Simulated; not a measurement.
# Cl8Yb4Zn2, PBE: a self-consistent calculation at fixed positions

Program: an electronic-structure code (development build), plane waves with its own PAW datasets. The cell is a known structure type with other elements put in, then strained and with its atoms displaced. It was generated, and needn't be a real material.

## Input

Lengths are in Å, energies in eV and positions fractional. Keys for the starting density, mixing and convergence are left out.

```yaml
crystal:
  lattice:
    - [0.038742, 5.393689, 5.575442]
    - [5.553448, 0.011025, 5.603159]
    - [5.515548, 5.383507, 0.048924]
  atoms:
    - { symbol: Cl, position: [0.227635, 0.273243, 0.259098] }
    - { symbol: Cl, position: [0.251716, 0.775002, 0.719461] }
    - { symbol: Cl, position: [0.25841, 0.273966, 0.704627] }
    - { symbol: Cl, position: [0.740701, 0.252014, 0.719364] }
    - { symbol: Cl, position: [0.731474, 0.282476, 0.284181] }
    - { symbol: Cl, position: [0.745267, 0.753925, 0.745347] }
    - { symbol: Cl, position: [0.257213, 0.741487, 0.256963] }
    - { symbol: Cl, position: [0.745357, 0.760041, 0.248182] }
    - { symbol: Yb, position: [0.499457, 0.475886, 0.505304] }
    - { symbol: Yb, position: [0.995631, 0.465678, 0.504132] }
    - { symbol: Yb, position: [0.510622, 0.500672, 0.024108] }
    - { symbol: Yb, position: [0.486913, 0.012417, 0.485722] }
    - { symbol: Zn, position: [0.120363, 0.102512, 0.127356] }
    - { symbol: Zn, position: [0.881154, 0.858051, 0.841256] }
kpoints:
  mp_grid: { grid: [3, 3, 3], shift: [0.5, 0.0, 0.0] }
magnetization:
  spin_polarized: false
scf:
  occupations: { method: fermi_dirac }
  lower_state_search: "off"
hamiltonian:
  pseudopotentials: { kind: paw }
  xc: pbe
basis:
  ecutwfc: 420
```

## Result

- Free energy: -70471.1650 eV per cell, -5033.6546 eV per atom (its zero depends on the PAW datasets)
- Energy extrapolated to zero smearing: -70471.0990 eV per cell
- Valence electrons: 176
- k-points at the start of the run: 14
- Spin: not polarised

Electrons near each atom are the smooth valence density's integral over a sphere (radii in Å: Cl 1.28, Yb 1.40, Zn 1.40). The spheres may overlap, only waves up to 11 Å⁻¹ are summed, and the values aren't ionic charges.

| Atom | Electrons |
|---|---|
| Cl 1 | 6.36 |
| Cl 2 | 6.30 |
| Cl 3 | 6.39 |
| Cl 4 | 6.36 |
| Cl 5 | 6.45 |
| Cl 6 | 6.37 |
| Cl 7 | 6.36 |
| Cl 8 | 6.27 |
| Yb 9 | 22.46 |
| Yb 10 | 22.28 |
| Yb 11 | 22.16 |
| Yb 12 | 22.19 |
| Zn 13 | 11.28 |
| Zn 14 | 11.46 |

Long-wave Fourier components of the smooth valence density, as its integral over the cell times exp(-iG·r), in electrons:

| h k l | d, Å | Re | Im |
|---|---|---|---|
| 1 1 1 | 6.372 | 23.9 | -4.13 |
| 0 1 0 | 6.355 | -28.9 | -7.41 |
| 1 0 0 | 6.314 | -28.3 | 0.06 |
| 0 0 1 | 6.298 | -35.8 | -2.96 |
| 1 1 0 | 5.564 | 1.42 | -3.14 |
| 0 1 1 | 5.515 | -1.64 | 13.8 |
| 1 0 1 | 5.383 | -1.38 | 7.50 |
| 1 2 1 | 3.944 | -16.3 | -0.73 |
| 1 0 -1 | 3.890 | 19.6 | -2.82 |
| 2 1 1 | 3.876 | -18.4 | 3.64 |
| 0 1 -1 | 3.861 | 19.0 | 9.36 |
| 1 1 2 | 3.852 | -18.0 | -16.9 |
| 1 -1 0 | 3.852 | 19.5 | -5.40 |
| 2 2 1 | 3.359 | -47.4 | -23.5 |

This state isn't known to be the ground state.
